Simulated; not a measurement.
# La2Hg2I2, r2SCAN with spin-orbit coupling: a self-consistent calculation at fixed positions

Program: an electronic-structure code (development build), plane waves with its own PAW datasets. The cell is a known structure type with other elements put in, at an estimated volume. It was generated, and needn't be a real material.

## Input

Lengths are in Å, energies in eV and positions fractional. Keys for the starting density, mixing and convergence are left out.

```yaml
crystal:
  lattice:
    - [4.417306, 0.0, 0.0]
    - [0.0, 4.417306, 0.0]
    - [0.0, 0.0, 9.72788]
  atoms:
    - { symbol: La, position: [0.0, 0.5, 0.135] }
    - { symbol: La, position: [0.5, 0.0, 0.865] }
    - { symbol: Hg, position: [0.0, 0.0, 0.0] }
    - { symbol: Hg, position: [0.5, 0.5, 0.0] }
    - { symbol: I, position: [0.0, 0.5, 0.66] }
    - { symbol: I, position: [0.5, 0.0, 0.34] }
kpoints:
  mp_grid: { grid: [4, 4, 2], shift: [0.5, 0.5, 0.5] }
magnetization:
  noncollinear: true
  spin_orbit: true
scf:
  occupations: { method: fermi_dirac, width: 0.0432 }
hamiltonian:
  pseudopotentials: { kind: paw_fr }
  xc: r2scan
basis:
  ecutwfc: 500
```

## Result

- Free energy: -55135.7472 eV per cell, -9189.2912 eV per atom (its zero depends on the PAW datasets)
- Energy extrapolated to zero smearing: -55135.7226 eV per cell
- Valence electrons: 96
- k-points at the start of the run: 3
- Spin: spinor wavefunctions, with every site's spin moment under 0.01 μB

Electrons near each atom are the smooth valence density's integral over a sphere (radii in Å: La 1.40, Hg 1.40, I 1.40). The spheres may overlap, only waves up to 11 Å⁻¹ are summed, and the values aren't ionic charges.

| Atom | Electrons |
|---|---|
| La 1 | 8.71 |
| La 2 | 8.71 |
| Hg 3 | 19.37 |
| Hg 4 | 19.37 |
| I 5 | 15.07 |
| I 6 | 15.07 |

Long-wave Fourier components of the smooth valence density, as its integral over the cell times exp(-iG·r), in electrons:

| h k l | d, Å | Re | Im |
|---|---|---|---|
| 0 0 1 | 9.728 | 33.7 | 0.00 |
| 0 0 2 | 4.864 | 19.8 | 0.00 |
| 0 1 1 | 4.022 | 0.00 | -12.3 |
| 0 1 -1 | 4.022 | 0.00 | 12.3 |
| 1 0 1 | 4.022 | 0.00 | 12.3 |
| 1 0 -1 | 4.022 | 0.00 | -12.3 |
| 0 1 2 | 3.270 | 0.00 | 28.8 |
| 0 1 -2 | 3.270 | 0.00 | -28.8 |
| 1 0 2 | 3.270 | 0.00 | -28.8 |
| 1 0 -2 | 3.270 | 0.00 | 28.8 |
| 0 0 3 | 3.243 | 40.5 | 0.00 |
| 1 1 0 | 3.123 | -3.71 | 0.00 |
| 1 -1 0 | 3.123 | -3.71 | 0.00 |
| 1 1 1 | 2.974 | 30.2 | 0.00 |

This state isn't known to be the ground state.
